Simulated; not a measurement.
# Se4Cu2Al2S, r2SCAN: a self-consistent calculation at fixed positions

Program: an electronic-structure code (development build), plane waves with its own PAW datasets. The cell is a crystal's, with a point defect. It was generated, and needn't be a real material.

## Input

Lengths are in Å, energies in eV and positions fractional. Keys for the starting density, mixing and convergence are left out.

```yaml
crystal:
  lattice:
    - [-0.061928, 5.880592, -0.212601]
    - [5.917238, -0.061928, 0.120388]
    - [2.810611, 3.116028, -5.8352]
  atoms:
    - { symbol: Se, position: [0.387099, 0.387378, 0.752486] }
    - { symbol: Se, position: [0.625646, 0.116021, 0.261552] }
    - { symbol: Se, position: [0.852758, 0.850659, 0.795425] }
    - { symbol: Se, position: [0.128173, 0.621807, 0.266899] }
    - { symbol: Cu, position: [0.998282, 0.007869, 0.993286] }
    - { symbol: Cu, position: [0.748105, 0.248274, 0.497891] }
    - { symbol: Al, position: [0.478442, 0.484146, 0.024178] }
    - { symbol: Al, position: [0.264474, 0.760048, 0.497501] }
    - { symbol: S, position: [0.391271, 0.851514, 0.720349] }
kpoints:
  mp_grid: { grid: [4, 4, 3], shift: [0.0, 0.0, 0.5] }
magnetization:
  spin_polarized: false
scf:
  occupations: { method: methfessel_paxton, width: 0.0155 }
  lower_state_search: "off"
hamiltonian:
  pseudopotentials: { kind: paw }
  xc: r2scan
basis:
  ecutwfc: 500
```

## Result

- Free energy: -37164.0044 eV per cell, -4129.3338 eV per atom (its zero depends on the PAW datasets)
- Energy extrapolated to zero smearing: -37164.0043 eV per cell
- Valence electrons: 114
- k-points at the start of the run: 26
- Spin: not polarised

Electrons near each atom are the smooth valence density's integral over a sphere (radii in Å: Se 1.40, Cu 1.40, Al 1.40, S 1.32). The spheres may overlap, only waves up to 11 Å⁻¹ are summed, and the values aren't ionic charges.

| Atom | Electrons |
|---|---|
| Se 1 | 15.13 |
| Se 2 | 15.18 |
| Se 3 | 15.11 |
| Se 4 | 15.15 |
| Cu 5 | 18.42 |
| Cu 6 | 18.41 |
| Al 7 | 2.06 |
| Al 8 | 2.20 |
| S 9 | 5.39 |

Long-wave Fourier components of the smooth valence density, as its integral over the cell times exp(-iG·r), in electrons:

| h k l | d, Å | Re | Im |
|---|---|---|---|
| 0 0 1 | 5.774 | 0.81 | 4.56 |
| 1 0 1 | 5.389 | 19.9 | -16.6 |
| 0 1 0 | 5.349 | 16.6 | -10.3 |
| 0 1 1 | 5.181 | 12.1 | 17.2 |
| 1 0 0 | 5.088 | 9.42 | 14.6 |
| 1 -1 0 | 4.205 | -3.92 | 3.18 |
| 1 1 1 | 4.127 | 4.00 | 1.08 |
| 1 -1 1 | 3.535 | 39.3 | 45.6 |
| 1 1 2 | 3.394 | 21.7 | -41.9 |
| 1 0 2 | 3.329 | 14.4 | 22.6 |
| 1 1 0 | 3.322 | 29.6 | 42.4 |
| 0 1 -1 | 3.286 | 19.7 | 15.5 |
| 1 -1 -1 | 3.278 | 36.9 | -42.6 |
| 0 1 2 | 3.170 | 11.6 | -14.3 |

This state isn't known to be the ground state.
